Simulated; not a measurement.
# Nb2Na2O6, r2SCAN: a self-consistent calculation at fixed positions

Program: an electronic-structure code (development build), plane waves with its own PAW datasets. The cell is a known structure type with other elements put in, at an estimated volume. It was generated, and needn't be a real material.

## Input

Lengths are in Å, energies in eV and positions fractional. Keys for the starting density, mixing and convergence are left out.

```yaml
crystal:
  lattice:
    - [5.49865528, 0.0, 0.0]
    - [0.0, 5.49865528, 0.0]
    - [0.0, 0.0, 3.89689906]
  atoms:
    - { symbol: Nb, position: [0.0, 0.0, 0.0] }
    - { symbol: Nb, position: [0.5, 0.5, 0.0] }
    - { symbol: Na, position: [0.0, 0.5, 0.5] }
    - { symbol: Na, position: [0.5, 0.0, 0.5] }
    - { symbol: O, position: [0.0, 0.0, 0.5] }
    - { symbol: O, position: [0.5, 0.5, 0.5] }
    - { symbol: O, position: [0.2741, 0.7741, 0.0] }
    - { symbol: O, position: [0.2259, 0.2741, 0.0] }
    - { symbol: O, position: [0.7259, 0.2259, 0.0] }
    - { symbol: O, position: [0.7741, 0.7259, 0.0] }
kpoints:
  mp_grid: { grid: [4, 4, 5], shift: [0.0, 0.0, 0.5] }
magnetization:
  spin_polarized: false
scf:
  occupations: { method: fermi_dirac, width: 0.0221 }
  lower_state_search: "off"
hamiltonian:
  pseudopotentials: { kind: paw }
  xc: r2scan
basis:
  ecutwfc: 500
```

## Result

- Free energy: -15527.4380 eV per cell, -1552.7438 eV per atom (its zero depends on the PAW datasets)
- Energy extrapolated to zero smearing: -15527.4380 eV per cell
- Valence electrons: 80
- k-points at the start of the run: 18
- Spin: not polarised

Electrons near each atom are the smooth valence density's integral over a sphere (radii in Å: Nb 1.40, Na 1.40, O 0.95). The spheres may overlap, only waves up to 11 Å⁻¹ are summed, and the values aren't ionic charges.

| Atom | Electrons |
|---|---|
| Nb 1 | 12.23 |
| Nb 2 | 12.23 |
| Na 3 | 8.24 |
| Na 4 | 8.24 |
| O 5 | 5.84 |
| O 6 | 5.84 |
| O 7 | 5.83 |
| O 8 | 5.83 |
| O 9 | 5.83 |
| O 10 | 5.83 |

Long-wave Fourier components of the smooth valence density, as its integral over the cell times exp(-iG·r), in electrons:

| h k l | d, Å | Re | Im |
|---|---|---|---|
| 0 0 1 | 3.897 | 12.3 | 0.00 |
| 1 1 0 | 3.888 | 11.8 | 0.00 |
| 1 -1 0 | 3.888 | 11.8 | 0.00 |
| 1 1 1 | 2.752 | 15.8 | 0.00 |
| 1 1 -1 | 2.752 | 15.8 | 0.00 |
| 1 -1 1 | 2.752 | 15.8 | 0.00 |
| 1 -1 -1 | 2.752 | 15.8 | 0.00 |
| 0 2 0 | 2.749 | 16.9 | 0.00 |
| 2 0 0 | 2.749 | 16.9 | 0.00 |
| 1 2 0 | 2.459 | 4.62 | 0.00 |
| 1 -2 0 | 2.459 | -4.62 | 0.00 |
| 2 1 0 | 2.459 | -4.62 | 0.00 |
| 2 -1 0 | 2.459 | 4.62 | 0.00 |
| 0 2 1 | 2.247 | -23.0 | 0.00 |

This state isn't known to be the ground state.
